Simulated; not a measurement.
# ZnN2Li2, r2SCAN: a self-consistent calculation at fixed positions

Program: an electronic-structure code (development build), plane waves with its own PAW datasets. The cell is a known structure type with other elements put in, at an estimated volume. It was generated, and needn't be a real material.

## Input

Lengths are in Å, energies in eV and positions fractional. Keys for the starting density, mixing and convergence are left out.

```yaml
crystal:
  lattice:
    - [-3.366006, 0.0, 0.0]
    - [0.0, -3.484183, 3.484183]
    - [0.0, 3.484183, 3.484183]
  atoms:
    - { symbol: Zn, position: [0.0, 0.0, 0.0] }
    - { symbol: "N", position: [0.0, 0.75, 0.25] }
    - { symbol: "N", position: [0.0, 0.25, 0.75] }
    - { symbol: Li, position: [0.5, 0.233, 0.233] }
    - { symbol: Li, position: [0.5, 0.767, 0.767] }
kpoints:
  mp_grid: { grid: [5, 4, 4], shift: [0.0, 0.0, 0.0] }
magnetization:
  spin_polarized: false
scf:
  occupations: { method: cold, width: 0.026 }
  lower_state_search: "off"
hamiltonian:
  pseudopotentials: { kind: paw }
  xc: r2scan
basis:
  ecutwfc: 500
```

## Result

- Free energy: -4499.9923 eV per cell, -899.9985 eV per atom (its zero depends on the PAW datasets)
- Energy extrapolated to zero smearing: -4499.9925 eV per cell
- Valence electrons: 28
- k-points at the start of the run: 21
- Spin: not polarised

Electrons near each atom are the smooth valence density's integral over a sphere (radii in Å: Zn 1.40, N 1.02, Li 1.40). The spheres may overlap, only waves up to 11 Å⁻¹ are summed, and the values aren't ionic charges.

| Atom | Electrons |
|---|---|
| Zn 1 | 12.61 |
| N 2 | 4.54 |
| N 3 | 4.54 |
| Li 4 | 2.48 |
| Li 5 | 2.48 |

Long-wave Fourier components of the smooth valence density, as its integral over the cell times exp(-iG·r), in electrons:

| h k l | d, Å | Re | Im |
|---|---|---|---|
| 0 0 1 | 4.927 | 10.7 | 0.00 |
| 0 1 0 | 4.927 | 10.7 | 0.00 |
| 0 1 1 | 3.484 | 12.9 | 0.00 |
| 0 1 -1 | 3.484 | 5.28 | 0.00 |
| 1 0 0 | 3.366 | 12.5 | 0.00 |
| 1 0 1 | 2.779 | 7.57 | 0.00 |
| 1 0 -1 | 2.779 | 7.57 | 0.00 |
| 1 1 0 | 2.779 | 7.57 | 0.00 |
| 1 -1 0 | 2.779 | 7.57 | 0.00 |
| 0 0 2 | 2.464 | -1.10 | 0.00 |
| 0 2 0 | 2.464 | -1.10 | 0.00 |
| 1 1 1 | 2.421 | 15.8 | 0.00 |
| 1 1 -1 | 2.421 | -1.16 | 0.00 |
| 1 -1 1 | 2.421 | -1.16 | 0.00 |

This state isn't known to be the ground state.
